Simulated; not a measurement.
# Pb, r2SCAN: a self-consistent calculation at fixed positions

Program: an electronic-structure code (development build), plane waves with its own PAW datasets. The cell is a known structure type with other elements put in, at an estimated volume. It was generated, and needn't be a real material.

## Input

Lengths are in Å, energies in eV and positions fractional. Keys for the starting density, mixing and convergence are left out.

```yaml
crystal:
  lattice:
    - [-2.127881, 2.127881, 1.755434]
    - [2.127881, -2.127881, 1.755434]
    - [2.127881, 2.127881, -1.755434]
  atoms:
    - { symbol: Pb, position: [0.0, 0.0, 0.0] }
kpoints:
  mp_grid: { grid: [7, 7, 6], shift: [0.5, 0.5, 0.5] }
magnetization:
  spin_polarized: false
scf:
  occupations: { method: fermi_dirac }
  lower_state_search: "off"
hamiltonian:
  pseudopotentials: { kind: paw }
  xc: r2scan
basis:
  ecutwfc: 500
```

## Result

- Free energy: -11920.8264 eV per cell, -11920.8264 eV per atom (its zero depends on the PAW datasets)
- Energy extrapolated to zero smearing: -11920.8166 eV per cell
- Valence electrons: 14
- k-points at the start of the run: 84
- Spin: not polarised

Electrons near each atom are the smooth valence density's integral over a sphere (radii in Å: Pb 1.40). The spheres may overlap, only waves up to 11 Å⁻¹ are summed, and the values aren't ionic charges.

| Atom | Electrons |
|---|---|
| Pb 1 | 11.96 |

Long-wave Fourier components of the smooth valence density, as its integral over the cell times exp(-iG·r), in electrons:

| h k l | d, Å | Re | Im |
|---|---|---|---|
| 0 0 1 | 3.009 | 7.48 | 0.00 |
| 1 -1 0 | 3.009 | 7.48 | 0.00 |
| 0 1 0 | 2.708 | 6.66 | 0.00 |
| 0 1 -1 | 2.708 | 6.65 | 0.00 |
| 1 0 0 | 2.708 | 6.66 | 0.00 |
| 1 0 -1 | 2.708 | 6.65 | 0.00 |
| 1 -1 -1 | 2.128 | 4.73 | 0.00 |
| 1 -1 1 | 2.128 | 4.73 | 0.00 |
| 1 1 -1 | 1.755 | 3.32 | 0.00 |
| 0 1 1 | 1.673 | 2.99 | 0.00 |
| 0 1 -2 | 1.673 | 2.99 | 0.00 |
| 1 0 1 | 1.673 | 2.99 | 0.00 |
| 1 0 -2 | 1.673 | 2.99 | 0.00 |
| 1 -2 0 | 1.673 | 2.99 | 0.00 |

This state isn't known to be the ground state.
